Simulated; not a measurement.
# B4Er2C4Si, PBE: a self-consistent calculation at fixed positions

Program: an electronic-structure code (development build), plane waves with its own PAW datasets. The cell is a crystal's, with a point defect. It was generated, and needn't be a real material.

## Input

Lengths are in Å, energies in eV and positions fractional. Keys for the starting density, mixing and convergence are left out.

```yaml
crystal:
  lattice:
    - [5.59646, 0.001944, 0.025863]
    - [0.001944, 5.606534, -0.002419]
    - [0.017005, -0.00159, 3.685802]
  atoms:
    - { symbol: B, position: [0.373833, 0.848817, 0.501409] }
    - { symbol: B, position: [0.114725, 0.350021, 0.51126] }
    - { symbol: B, position: [0.630642, 0.129836, 0.482322] }
    - { symbol: B, position: [0.834439, 0.630851, 0.499979] }
    - { symbol: Er, position: [0.996018, 0.021961, 0.989929] }
    - { symbol: Er, position: [0.496167, 0.493265, 0.976697] }
    - { symbol: C, position: [0.162694, 0.674565, 0.487563] }
    - { symbol: C, position: [0.328824, 0.172334, 0.512691] }
    - { symbol: C, position: [0.835834, 0.341433, 0.499596] }
    - { symbol: C, position: [0.681599, 0.826318, 0.512326] }
    - { symbol: Si, position: [0.552085, 0.952607, 0.84043] }
kpoints:
  mp_grid: { grid: [3, 3, 5], shift: [0.5, 0.0, 0.0] }
magnetization:
  spin_polarized: false
scf:
  occupations: { method: fermi_dirac }
  lower_state_search: "off"
hamiltonian:
  pseudopotentials: { kind: paw }
  xc: pbe
basis:
  ecutwfc: 420
```

## Result

- Free energy: -26430.4870 eV per cell, -2402.7715 eV per atom (its zero depends on the PAW datasets)
- Energy extrapolated to zero smearing: -26430.0201 eV per cell
- Valence electrons: 76
- k-points at the start of the run: 23
- Spin: not polarised

Electrons near each atom are the smooth valence density's integral over a sphere (radii in Å: B 1.15, Er 1.40, C 1.06, Si 1.40). The spheres may overlap, only waves up to 11 Å⁻¹ are summed, and the values aren't ionic charges.

| Atom | Electrons |
|---|---|
| B 1 | 3.77 |
| B 2 | 3.47 |
| B 3 | 3.71 |
| B 4 | 3.67 |
| Er 5 | 20.17 |
| Er 6 | 20.15 |
| C 7 | 3.91 |
| C 8 | 4.05 |
| C 9 | 4.16 |
| C 10 | 4.66 |
| Si 11 | 5.60 |

Long-wave Fourier components of the smooth valence density, as its integral over the cell times exp(-iG·r), in electrons:

| h k l | d, Å | Re | Im |
|---|---|---|---|
| 0 1 0 | 5.606 | 2.25 | -2.40 |
| 1 0 0 | 5.596 | -2.43 | 1.53 |
| 1 1 0 | 3.962 | 25.5 | -1.48 |
| 1 -1 0 | 3.959 | 26.3 | 3.59 |
| 0 0 1 | 3.686 | 15.2 | 5.14 |
| 1 0 1 | 3.091 | -0.96 | -2.59 |
| 0 1 -1 | 3.081 | 0.79 | -2.56 |
| 0 1 1 | 3.079 | 0.80 | -2.70 |
| 1 0 -1 | 3.065 | -0.34 | 2.19 |
| 0 2 0 | 2.803 | 22.2 | -1.94 |
| 2 0 0 | 2.798 | 23.1 | 0.75 |
| 1 -1 1 | 2.707 | 29.3 | 5.00 |
| 1 1 1 | 2.707 | 30.9 | 1.52 |
| 1 1 -1 | 2.691 | 30.3 | -1.75 |

This state isn't known to be the ground state.
